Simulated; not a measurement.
# O2LiCo, PBE with spin-orbit coupling: a self-consistent calculation at fixed positions

Program: an electronic-structure code (development build), plane waves with its own PAW datasets. The cell is a crystal's, with a point defect. It was generated, and needn't be a real material.

## Input

Lengths are in Å, energies in eV and positions fractional. Keys for the starting density, mixing and convergence are left out.

```yaml
crystal:
  lattice:
    - [1.445531, 2.505127, -0.049414]
    - [-1.407199, 2.482996, -3.8e-05]
    - [-0.094941, -1.710219, 4.710824]
  atoms:
    - { symbol: O, position: [0.202155, 0.254794, 0.677176] }
    - { symbol: O, position: [0.764817, 0.715903, 0.33988] }
    - { symbol: Li, position: [0.109686, 0.94303, 0.97791] }
    - { symbol: Co, position: [0.477031, 0.561509, 0.488451], spin: 3, spin_axis: [-0.01894, -0.34119, 0.9398] }
kpoints:
  mp_grid: { grid: [7, 7, 4], shift: [0.0, 0.5, 0.0] }
magnetization:
  noncollinear: true
  spin_orbit: true
scf:
  occupations: { method: fermi_dirac }
hamiltonian:
  pseudopotentials: { kind: paw_fr }
  xc: pbe
basis:
  ecutwfc: 420
```

## Result

- Free energy: -6464.3059 eV per cell, -1616.0765 eV per atom (its zero depends on the PAW datasets)
- Energy extrapolated to zero smearing: -6464.3009 eV per cell
- Valence electrons: 32
- k-points at the start of the run: 196
- Spin: spinor wavefunctions, with every site's spin moment under 0.01 μB

Electrons near each atom are the smooth valence density's integral over a sphere (radii in Å: O 0.95, Li 1.40, Co 1.39). The spheres may overlap, only waves up to 11 Å⁻¹ are summed, and the values aren't ionic charges.

| Atom | Electrons |
|---|---|
| O 1 | 5.80 |
| O 2 | 6.00 |
| Li 3 | 3.04 |
| Co 4 | 19.36 |

Long-wave Fourier components of the smooth valence density, as its integral over the cell times exp(-iG·r), in electrons:

| h k l | d, Å | Re | Im |
|---|---|---|---|
| 0 0 1 | 4.691 | -17.6 | -0.45 |
| 1 1 -1 | 2.464 | -6.05 | 3.47 |
| 1 0 0 | 2.437 | -8.34 | -2.54 |
| 0 1 0 | 2.431 | -9.67 | 4.68 |
| 1 0 -1 | 2.379 | 5.05 | -1.58 |
| 0 0 2 | 2.346 | 8.32 | 2.43 |
| 1 1 0 | 2.336 | 4.91 | -4.59 |
| 0 1 -1 | 2.307 | 5.38 | -5.25 |
| 1 1 -2 | 2.054 | 13.9 | -3.43 |
| 0 1 1 | 2.035 | 16.3 | -2.08 |
| 1 0 1 | 1.996 | 15.2 | 1.50 |
| 1 0 -2 | 1.904 | -4.37 | -0.35 |
| 1 1 1 | 1.849 | -4.50 | 1.69 |
| 0 1 -2 | 1.834 | -1.44 | 5.56 |

This state isn't known to be the ground state.
